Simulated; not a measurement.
# NCa2, r2SCAN: a self-consistent calculation at fixed positions

Program: an electronic-structure code (development build), plane waves with its own PAW datasets. The cell is a known structure type with other elements put in, at an estimated volume. It was generated, and needn't be a real material.

## Input

Lengths are in Å, energies in eV and positions fractional. Keys for the starting density, mixing and convergence are left out.

```yaml
crystal:
  lattice:
    - [0.0, 3.389646, 3.389646]
    - [3.389646, 0.0, 3.389646]
    - [3.389646, 3.389646, 0.0]
  atoms:
    - { symbol: "N", position: [0.0, 0.0, 0.0] }
    - { symbol: Ca, position: [0.25, 0.25, 0.25] }
    - { symbol: Ca, position: [0.75, 0.75, 0.75] }
kpoints:
  mp_grid: { grid: [5, 5, 5], shift: [0.0, 0.0, 0.0] }
magnetization:
  spin_polarized: false
scf:
  occupations: { method: cold, width: 0.0163 }
  lower_state_search: "off"
hamiltonian:
  pseudopotentials: { kind: paw }
  xc: r2scan
basis:
  ecutwfc: 500
```

## Result

- Free energy: -4028.4369 eV per cell, -1342.8123 eV per atom (its zero depends on the PAW datasets)
- Energy extrapolated to zero smearing: -4028.4365 eV per cell
- Valence electrons: 25
- k-points at the start of the run: 10
- Spin: not polarised

Electrons near each atom are the smooth valence density's integral over a sphere (radii in Å: N 1.02, Ca 1.40). The spheres may overlap, only waves up to 11 Å⁻¹ are summed, and the values aren't ionic charges.

| Atom | Electrons |
|---|---|
| N 1 | 4.45 |
| Ca 2 | 8.34 |
| Ca 3 | 8.34 |

Long-wave Fourier components of the smooth valence density, as the integral over the cell of the density times exp(-iG·r), in electrons:

| h k l | d, Å | Re | Im |
|---|---|---|---|
| 0 0 1 | 3.914 | 4.14 | 0.00 |
| 0 1 0 | 3.914 | 4.14 | 0.00 |
| 1 0 0 | 3.914 | 4.14 | 0.00 |
| 1 1 1 | 3.914 | 4.14 | 0.00 |
| 0 1 1 | 3.390 | -8.27 | 0.00 |
| 1 0 1 | 3.390 | -8.27 | 0.00 |
| 1 1 0 | 3.390 | -8.27 | 0.00 |
| 1 2 1 | 2.397 | 11.7 | 0.00 |
| 2 1 1 | 2.397 | 11.7 | 0.00 |
| 0 1 -1 | 2.397 | 11.7 | 0.00 |
| 1 0 -1 | 2.397 | 11.7 | 0.00 |
| 1 1 2 | 2.397 | 11.7 | 0.00 |
| 1 -1 0 | 2.397 | 11.7 | 0.00 |
| 0 1 2 | 2.044 | 1.90 | 0.00 |

This state isn't known to be the ground state.
